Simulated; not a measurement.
# SmSe, r2SCAN: a self-consistent calculation at fixed positions

Program: an electronic-structure code (development build), plane waves with its own PAW datasets. The cell is a known structure type with other elements put in, then strained and with its atoms displaced. It was generated, and needn't be a real material.

## Input

Lengths are in Å, energies in eV and positions fractional. Keys for the starting density, mixing and convergence are left out.

```yaml
crystal:
  lattice:
    - [0.024536, 3.007814, 3.049461]
    - [2.989263, 0.034597, 3.0394]
    - [3.006833, 3.015323, 0.017027]
  atoms:
    - { symbol: Sm, position: [0.009301, 0.98727, 0.001341] }
    - { symbol: Se, position: [0.498396, 0.490362, 0.544868] }
kpoints:
  mp_grid: { grid: [5, 5, 5], shift: [0.5, 0.0, 0.5] }
magnetization:
  spin_polarized: true
scf:
  occupations: { method: fermi_dirac }
hamiltonian:
  pseudopotentials: { kind: paw }
  xc: r2scan
basis:
  ecutwfc: 500
```

## Result

- Free energy: -13740.9193 eV per cell, -6870.4597 eV per atom (its zero depends on the PAW datasets)
- Energy extrapolated to zero smearing: -13740.8875 eV per cell
- Valence electrons: 32
- k-points at the start of the run: 63
- Spin: collinear
- Total spin moment of the cell: about 5.9 μB

Electrons near each atom are the smooth valence density's integral over a sphere (radii in Å: Sm 1.40, Se 1.40). The spheres may overlap, only waves up to 11 Å⁻¹ are summed, and the values aren't ionic charges. The spin moments are the program's own, from other spheres that don't overlap.

| Atom | Electrons | Spin moment, μB |
|---|---|---|
| Sm 1 | 13.77 | 5.68 |
| Se 2 | 15.25 | -0.06 |

Long-wave Fourier components of the smooth valence density, as the integral over the cell of the density times exp(-iG·r), in electrons:

| h k l | d, Å | Re | Im |
|---|---|---|---|
| 1 1 1 | 3.499 | -1.76 | 2.66 |
| 0 0 1 | 3.473 | -1.56 | 3.26 |
| 1 0 0 | 3.461 | -2.05 | -0.70 |
| 0 1 0 | 3.446 | -2.05 | 0.07 |
| 1 1 0 | 3.036 | 19.9 | 0.97 |
| 1 0 1 | 2.994 | 19.3 | -3.53 |
| 0 1 1 | 2.986 | 19.4 | -1.78 |
| 2 1 1 | 2.141 | 14.0 | -1.92 |
| 1 2 1 | 2.131 | 13.9 | -0.70 |
| 1 1 2 | 2.129 | 13.0 | -3.88 |
| 1 0 -1 | 2.126 | 13.6 | 2.09 |
| 0 1 -1 | 2.122 | 13.5 | 3.27 |
| 1 -1 0 | 2.099 | 13.7 | -1.19 |
| 2 2 1 | 1.834 | -2.51 | 1.15 |

This state isn't known to be the ground state. An open f shell has many self-consistent states, and a run often ends in a higher one.
